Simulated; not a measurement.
# ZrC, revPBE: a self-consistent calculation at fixed positions

Program: an electronic-structure code (development build), plane waves with its own PAW datasets. The cell matches entry 1011322 of the Crystallography Open Database, at 0.991 times its volume per atom.

## Input

Lengths are in Å, energies in eV and positions fractional. Keys for the starting density, mixing and convergence are left out.

```yaml
crystal:
  lattice:
    - [0.0, 2.372893, 2.372893]
    - [2.372893, 0.0, 2.372893]
    - [2.372893, 2.372893, 0.0]
  atoms:
    - { symbol: Zr, position: [0.0, 0.0, 0.0] }
    - { symbol: C, position: [0.5, 0.5, 0.5] }
kpoints:
  mp_grid: { grid: [7, 7, 7], shift: [0.0, 0.0, 0.0] }
magnetization:
  spin_polarized: false
scf:
  occupations: { method: gaussian, width: 0.2065 }
  lower_state_search: "off"
hamiltonian:
  pseudopotentials: { kind: paw }
  xc: revpbe
basis:
  ecutwfc: 420
```

## Result

- Free energy: -4442.2546 eV per cell, -2221.1273 eV per atom (its zero depends on the PAW datasets)
- Energy extrapolated to zero smearing: -4442.2507 eV per cell
- Valence electrons: 16
- k-points at the start of the run: 20
- Spin: not polarised

Electrons near each atom are the smooth valence density's integral over a sphere (radii in Å: Zr 1.40, C 1.06). The spheres may overlap, only waves up to 11 Å⁻¹ are summed, and the values aren't ionic charges.

| Atom | Electrons |
|---|---|
| Zr 1 | 10.19 |
| C 2 | 3.79 |

Long-wave Fourier components of the smooth valence density, as its integral over the cell times exp(-iG·r), in electrons:

| h k l | d, Å | Re | Im |
|---|---|---|---|
| 0 0 1 | 2.740 | 3.11 | 0.00 |
| 0 1 0 | 2.740 | 3.11 | 0.00 |
| 1 0 0 | 2.740 | 3.11 | 0.00 |
| 1 1 1 | 2.740 | 3.11 | 0.00 |
| 0 1 1 | 2.373 | 6.03 | 0.00 |
| 1 0 1 | 2.373 | 6.03 | 0.00 |
| 1 1 0 | 2.373 | 6.03 | 0.00 |
| 0 1 -1 | 1.678 | 2.73 | 0.00 |
| 1 0 -1 | 1.678 | 2.73 | 0.00 |
| 1 1 2 | 1.678 | 2.73 | 0.00 |
| 1 2 1 | 1.678 | 2.73 | 0.00 |
| 1 -1 0 | 1.678 | 2.73 | 0.00 |
| 2 1 1 | 1.678 | 2.73 | 0.00 |
| 0 1 2 | 1.431 | 0.89 | 0.00 |

This state isn't known to be the ground state.
